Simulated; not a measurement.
# Zn6FeAu4, PBE: a self-consistent calculation at fixed positions

Program: an electronic-structure code (development build), plane waves with its own PAW datasets. The system is an isolated atom, molecule or cluster in a periodic box.

## Input

Lengths are in Å, energies in eV and positions fractional. Keys for the starting density, mixing and convergence are left out.

```yaml
crystal:
  lattice:
    - [12.146462, 0.0, 0.0]
    - [0.0, 12.600857, 0.0]
    - [0.0, 0.0, 12.162159]
  atoms:
    - { symbol: Zn, position: [0.38373094, 0.418120313, 0.646623743] }
    - { symbol: Zn, position: [0.328816424, 0.543390984, 0.378097269] }
    - { symbol: Zn, position: [0.502470303, 0.683040924, 0.574752471] }
    - { symbol: Zn, position: [0.510188296, 0.316959076, 0.403471651] }
    - { symbol: Zn, position: [0.671183576, 0.453598392, 0.609227657] }
    - { symbol: Zn, position: [0.630475717, 0.565222687, 0.328392022] }
    - { symbol: Fe, position: [0.501676079, 0.499003195, 0.489171822] }
    - { symbol: Au, position: [0.359647175, 0.39583464, 0.465366854] }
    - { symbol: Au, position: [0.528730873, 0.531551204, 0.671607978] }
    - { symbol: Au, position: [0.473114893, 0.648181484, 0.399795672] }
    - { symbol: Au, position: [0.655435997, 0.410650643, 0.424029316] }
kpoints:
  mp_grid: { grid: [1, 1, 1], shift: [0.0, 0.0, 0.0] }
magnetization:
  spin_polarized: false
scf:
  occupations: { method: cold, width: 0.0555 }
  lower_state_search: "off"
hamiltonian:
  pseudopotentials: { kind: paw }
  xc: pbe
basis:
  ecutwfc: 420
```

## Result

- Free energy: -76975.0446 eV per cell, -6997.7313 eV per atom (its zero depends on the PAW datasets)
- Energy extrapolated to zero smearing: -76975.0279 eV per cell
- Valence electrons: 164
- k-points at the start of the run: 1
- Spin: not polarised

Electrons near each atom are the smooth valence density's integral over a sphere (radii in Å: Zn 1.40, Fe 1.40, Au 1.40). The spheres may overlap, only waves up to 11 Å⁻¹ are summed, and the values aren't ionic charges.

| Atom | Electrons |
|---|---|
| Zn 1 | 11.60 |
| Zn 2 | 11.85 |
| Zn 3 | 11.71 |
| Zn 4 | 11.93 |
| Zn 5 | 11.78 |
| Zn 6 | 11.46 |
| Fe 7 | 17.01 |
| Au 8 | 18.43 |
| Au 9 | 18.34 |
| Au 10 | 18.34 |
| Au 11 | 18.29 |

Long-wave Fourier components of the smooth valence density, as its integral over the cell times exp(-iG·r), in electrons:

| h k l | d, Å | Re | Im |
|---|---|---|---|
| 0 1 0 | 12.601 | -128 | -4.02 |
| 0 0 1 | 12.162 | -123 | -11.2 |
| 1 0 0 | 12.146 | -125 | 3.12 |
| 0 1 1 | 8.751 | 95.2 | 11.2 |
| 0 1 -1 | 8.751 | 94.0 | 2.29 |
| 1 1 0 | 8.745 | 95.0 | -8.51 |
| 1 -1 0 | 8.745 | 94.3 | -0.36 |
| 1 0 1 | 8.594 | 93.5 | 5.09 |
| 1 0 -1 | 8.594 | 94.2 | -4.25 |
| 1 1 1 | 7.100 | -68.7 | -1.43 |
| 1 1 -1 | 7.100 | -73.2 | 5.37 |
| 1 -1 1 | 7.100 | -68.8 | 5.05 |
| 1 -1 -1 | 7.100 | -68.4 | -4.96 |
| 0 2 0 | 6.300 | 54.1 | 10.7 |

This state isn't known to be the ground state.
